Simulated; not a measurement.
# F6Cs2Cu, a composed functional +U: a self-consistent calculation at fixed positions

Program: an electronic-structure code (development build), plane waves with its own PAW datasets. The cell is strained, with displaced atoms. It was generated, and needn't be a real material.

## Input

Lengths are in Å, energies in eV and positions fractional. Keys for the starting density, mixing and convergence are left out.

```yaml
crystal:
  lattice:
    - [-3.115608, 3.165801, 4.345227]
    - [3.271783, -3.170594, 4.459126]
    - [3.034167, 3.089153, -4.348618]
  atoms:
    - { symbol: F, position: [0.179706, 0.187386, 0.005626] }
    - { symbol: F, position: [0.805038, 0.768482, 0.974353] }
    - { symbol: F, position: [0.188181, 0.216011, 0.395556] }
    - { symbol: F, position: [0.174093, 0.772991, 0.956746] }
    - { symbol: F, position: [0.7807, 0.769927, 0.596329] }
    - { symbol: F, position: [0.827313, 0.214073, 0.02932] }
    - { symbol: Cs, position: [0.747505, 0.27229, 0.496803] }
    - { symbol: Cs, position: [0.279044, 0.755939, 0.522382] }
    - { symbol: Cu, position: [0.945714, 0.984201, 0.957949] }
kpoints:
  mp_grid: { grid: [4, 4, 4], shift: [0.0, 0.5, 0.5] }
magnetization:
  spin_polarized: false
scf:
  occupations: { method: methfessel_paxton, width: 0.2973 }
  lower_state_search: "off"
hamiltonian:
  pseudopotentials: { kind: paw }
  xc: { exchange: { rpw86: 0.4, pbe: 0.6 }, correlation: lda }
  hubbard:
    projectors: all-electron-ortho-atomic
    sites: [{ species: Cu, l: d, u_eff: 6.42 }]
basis:
  ecutwfc: 420
```

## Result

- Free energy: -23098.6479 eV per cell, -2566.5164 eV per atom (its zero depends on the PAW datasets)
- Energy extrapolated to zero smearing: -23098.6332 eV per cell
- Valence electrons: 79
- k-points at the start of the run: 32
- Spin: not polarised

Electrons near each atom are the smooth valence density's integral over a sphere (radii in Å: F 0.96, Cs 1.40, Cu 1.40). The spheres may overlap, only waves up to 11 Å⁻¹ are summed, and the values aren't ionic charges.

| Atom | Electrons |
|---|---|
| F 1 | 6.71 |
| F 2 | 6.75 |
| F 3 | 6.64 |
| F 4 | 6.66 |
| F 5 | 6.84 |
| F 6 | 6.85 |
| Cs 7 | 6.72 |
| Cs 8 | 6.70 |
| Cu 9 | 22.31 |

Eigenvalues of the Hubbard occupation matrices (for one spin):

- Cu 9 3d: 0.61 0.85 0.99 0.99 0.99

Long-wave Fourier components of the smooth valence density, as its integral over the cell times exp(-iG·r), in electrons:

| h k l | d, Å | Re | Im |
|---|---|---|---|
| 0 1 0 | 5.211 | 24.0 | 2.35 |
| 0 1 -1 | 5.098 | 33.5 | -2.25 |
| 1 0 0 | 5.096 | 29.3 | 6.15 |
| 1 0 -1 | 5.040 | 30.5 | 1.33 |
| 1 -1 0 | 4.497 | 20.3 | 3.82 |
| 1 1 -1 | 4.400 | 21.5 | 4.19 |
| 0 0 1 | 4.382 | 19.9 | 5.90 |
| 0 2 -1 | 3.186 | 13.5 | -3.36 |
| 1 -1 -1 | 3.151 | 11.8 | -0.94 |
| 1 1 0 | 3.143 | 11.6 | 2.36 |
| 1 -1 1 | 3.127 | 14.9 | 5.71 |
| 2 0 -1 | 3.106 | 15.1 | 7.25 |
| 1 1 -2 | 3.068 | 16.5 | -3.30 |
| 1 -2 0 | 2.731 | 8.30 | 2.38 |

This state isn't known to be the ground state.
